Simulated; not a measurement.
# Ge3As3O9, PBE: a self-consistent calculation at fixed positions

Program: an electronic-structure code (development build), plane waves with its own PAW datasets. The cell is a known structure type with other elements put in, then strained and with its atoms displaced. It was generated, and needn't be a real material.

## Input

Lengths are in Å, energies in eV and positions fractional. Keys for the starting density, mixing and convergence are left out.

```yaml
crystal:
  lattice:
    - [2.762159, 4.824693, -0.048851]
    - [-2.723869, 4.802586, -0.032447]
    - [-0.033304, -3.267869, 6.746845]
  atoms:
    - { symbol: Ge, position: [0.006262, 0.995009, 0.999421] }
    - { symbol: As, position: [0.503653, 0.508123, 0.507197] }
    - { symbol: Ge, position: [0.215171, 0.229174, 0.652794] }
    - { symbol: Ge, position: [0.76113, 0.7906, 0.335615] }
    - { symbol: O, position: [0.494918, 0.514684, 0.004882] }
    - { symbol: O, position: [0.978118, 0.463583, 0.000206] }
    - { symbol: O, position: [0.475468, 0.000113, 0.005999] }
    - { symbol: As, position: [0.375588, 0.394447, 0.112746] }
    - { symbol: As, position: [0.589562, 0.645758, 0.876268] }
    - { symbol: O, position: [0.767825, 0.201607, 0.671885] }
    - { symbol: O, position: [0.719942, 0.734158, 0.666606] }
    - { symbol: O, position: [0.192612, 0.757265, 0.665948] }
    - { symbol: O, position: [0.309186, 0.763127, 0.327525] }
    - { symbol: O, position: [0.806103, 0.232684, 0.329085] }
    - { symbol: O, position: [0.281904, 0.288144, 0.353519] }
kpoints:
  mp_grid: { grid: [4, 4, 3], shift: [0.5, 0.5, 0.0] }
magnetization:
  spin_polarized: false
scf:
  occupations: { method: fermi_dirac }
  lower_state_search: "off"
hamiltonian:
  pseudopotentials: { kind: paw }
  xc: pbe
basis:
  ecutwfc: 420
```

## Result

- Free energy: -32543.5540 eV per cell, -2169.5703 eV per atom (its zero depends on the PAW datasets)
- Energy extrapolated to zero smearing: -32543.4922 eV per cell
- Valence electrons: 141
- k-points at the start of the run: 24
- Spin: not polarised

Electrons near each atom are the smooth valence density's integral over a sphere (radii in Å: Ge 1.40, As 1.40, O 0.95). The spheres may overlap, only waves up to 11 Å⁻¹ are summed, and the values aren't ionic charges.

| Atom | Electrons |
|---|---|
| Ge 1 | 12.20 |
| As 2 | 14.92 |
| Ge 3 | 12.18 |
| Ge 4 | 12.17 |
| O 5 | 5.96 |
| O 6 | 5.71 |
| O 7 | 5.85 |
| As 8 | 15.38 |
| As 9 | 15.65 |
| O 10 | 5.52 |
| O 11 | 5.57 |
| O 12 | 5.56 |
| O 13 | 5.63 |
| O 14 | 5.51 |
| O 15 | 5.56 |

Long-wave Fourier components of the smooth valence density, as its integral over the cell times exp(-iG·r), in electrons:

| h k l | d, Å | Re | Im |
|---|---|---|---|
| 0 0 1 | 6.719 | 4.92 | 0.72 |
| 1 1 -1 | 4.700 | -16.6 | -2.15 |
| 1 0 0 | 4.639 | -21.3 | -1.86 |
| 0 1 0 | 4.620 | -17.4 | 2.39 |
| 1 0 -1 | 4.344 | 2.81 | -3.55 |
| 1 1 0 | 4.314 | 9.71 | -4.44 |
| 0 1 -1 | 4.302 | 4.76 | 0.77 |
| 1 1 -2 | 3.511 | 1.54 | -0.48 |
| 0 1 1 | 3.451 | 1.34 | 1.61 |
| 1 0 1 | 3.445 | 1.98 | 0.04 |
| 0 0 2 | 3.360 | 14.1 | -1.70 |
| 1 0 -2 | 3.103 | 14.2 | -0.94 |
| 0 1 -2 | 3.079 | 14.3 | -5.10 |
| 1 1 1 | 3.065 | 20.1 | -0.90 |

This state isn't known to be the ground state.
